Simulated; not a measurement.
# WAl2, r2SCAN: a self-consistent calculation at fixed positions

Program: an electronic-structure code (development build), plane waves with its own PAW datasets. The cell is a known structure type with other elements put in, then strained and with its atoms displaced. It was generated, and needn't be a real material.

## Input

Lengths are in Å, energies in eV and positions fractional. Keys for the starting density, mixing and convergence are left out.

```yaml
crystal:
  lattice:
    - [3.552433, 0.092455, -0.074731]
    - [-1.696148, 3.055738, -0.020215]
    - [-0.075473, -0.067149, 3.481189]
  atoms:
    - { symbol: W, position: [0.992995, 0.034816, 0.983114] }
    - { symbol: Al, position: [0.384869, 0.698744, 0.512305] }
    - { symbol: Al, position: [0.655966, 0.335476, 0.51499] }
kpoints:
  mp_grid: { grid: [6, 6, 5], shift: [0.0, 0.0, 0.0] }
magnetization:
  spin_polarized: false
scf:
  occupations: { method: fermi_dirac }
  lower_state_search: "off"
hamiltonian:
  pseudopotentials: { kind: paw }
  xc: r2scan
basis:
  ecutwfc: 500
```

## Result

- Free energy: -11472.3672 eV per cell, -3824.1224 eV per atom (its zero depends on the PAW datasets)
- Energy extrapolated to zero smearing: -11472.3435 eV per cell
- Valence electrons: 20
- k-points at the start of the run: 92
- Spin: not polarised

Electrons near each atom are the smooth valence density's integral over a sphere (radii in Å: W 1.40, Al 1.40). The spheres may overlap, only waves up to 11 Å⁻¹ are summed, and the values aren't ionic charges.

| Atom | Electrons |
|---|---|
| W 1 | 12.70 |
| Al 2 | 3.46 |
| Al 3 | 3.47 |

Long-wave Fourier components of the smooth valence density, as its integral over the cell times exp(-iG·r), in electrons:

| h k l | d, Å | Re | Im |
|---|---|---|---|
| 0 0 1 | 3.477 | 6.72 | 1.14 |
| 1 0 0 | 3.147 | 6.84 | 0.51 |
| 0 1 0 | 3.097 | 6.92 | -1.61 |
| 1 -1 0 | 3.013 | 6.68 | 1.98 |
| 1 0 -1 | 2.400 | 5.62 | -0.35 |
| 0 1 -1 | 2.356 | 5.03 | -1.68 |
| 1 -1 -1 | 2.297 | 4.98 | 0.78 |
| 0 1 1 | 2.272 | 4.86 | -0.53 |
| 1 0 1 | 2.272 | 4.86 | 0.71 |
| 1 -1 1 | 2.258 | 4.49 | 1.75 |
| 1 1 0 | 1.825 | 2.68 | -0.45 |
| 2 -1 0 | 1.773 | 2.36 | 0.91 |
| 1 -2 0 | 1.746 | 2.01 | 1.24 |
| 0 0 2 | 1.739 | 2.34 | 0.60 |

This state isn't known to be the ground state.
